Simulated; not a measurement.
# Sr4Pd4In2, PBE: a self-consistent calculation at fixed positions

Program: an electronic-structure code (development build), plane waves with its own PAW datasets. The cell is strained, with displaced atoms. It was generated, and needn't be a real material.

## Input

Lengths are in Å, energies in eV and positions fractional. Keys for the starting density, mixing and convergence are left out.

```yaml
crystal:
  lattice:
    - [-0.072252, 5.908418, -0.060393]
    - [5.436966, -3.016985, 0.056785]
    - [1.982381, 0.057243, -8.009856]
  atoms:
    - { symbol: Sr, position: [0.479625, 0.670145, 0.654146] }
    - { symbol: Sr, position: [0.801849, 0.279325, 0.82551] }
    - { symbol: Sr, position: [0.496535, 0.27843, 0.393043] }
    - { symbol: Sr, position: [0.164147, 0.693258, 0.159584] }
    - { symbol: Pd, position: [0.238374, 0.236668, 0.026759] }
    - { symbol: Pd, position: [0.955212, 0.691519, 0.465357] }
    - { symbol: Pd, position: [0.70751, 0.733863, 0.989458] }
    - { symbol: Pd, position: [0.979964, 0.298914, 0.484895] }
    - { symbol: In, position: [0.162524, 0.047486, 0.759453] }
    - { symbol: In, position: [0.864794, 0.03292, 0.289745] }
kpoints:
  mp_grid: { grid: [4, 4, 3], shift: [0.0, 0.5, 0.5] }
magnetization:
  spin_polarized: false
scf:
  occupations: { method: fermi_dirac, width: 0.0172 }
  lower_state_search: "off"
hamiltonian:
  pseudopotentials: { kind: paw }
  xc: pbe
basis:
  ecutwfc: 420
```

## Result

- Free energy: -53268.4066 eV per cell, -5326.8407 eV per atom (its zero depends on the PAW datasets)
- Energy extrapolated to zero smearing: -53268.4046 eV per cell
- Valence electrons: 138
- k-points at the start of the run: 24
- Spin: not polarised

Electrons near each atom are the smooth valence density's integral over a sphere (radii in Å: Sr 1.40, Pd 1.40, In 1.40). The spheres may overlap, only waves up to 11 Å⁻¹ are summed, and the values aren't ionic charges.

| Atom | Electrons |
|---|---|
| Sr 1 | 8.08 |
| Sr 2 | 8.09 |
| Sr 3 | 8.14 |
| Sr 4 | 8.11 |
| Pd 5 | 17.27 |
| Pd 6 | 17.44 |
| Pd 7 | 17.18 |
| Pd 8 | 17.53 |
| In 9 | 11.56 |
| In 10 | 11.70 |

Long-wave Fourier components of the smooth valence density, as its integral over the cell times exp(-iG·r), in electrons:

| h k l | d, Å | Re | Im |
|---|---|---|---|
| 0 0 1 | 8.018 | -5.11 | -4.44 |
| 0 1 0 | 5.247 | 1.24 | -6.78 |
| 1 -1 0 | 5.210 | 25.9 | 2.54 |
| 1 0 0 | 5.087 | 31.2 | 4.22 |
| 0 1 1 | 4.959 | 10.3 | 3.76 |
| 1 -1 -1 | 4.581 | 25.1 | -0.77 |
| 1 0 1 | 4.576 | -17.3 | -16.6 |
| 1 -1 1 | 4.183 | 28.1 | 4.93 |
| 1 0 -1 | 4.060 | -23.7 | 0.20 |
| 0 0 2 | 4.009 | 29.2 | 11.1 |
| 0 1 -1 | 3.982 | 6.80 | 2.66 |
| 0 1 2 | 3.625 | -10.8 | 5.78 |
| 1 0 2 | 3.372 | -8.03 | 14.4 |
| 1 -1 -2 | 3.342 | 5.04 | -0.40 |

This state isn't known to be the ground state.
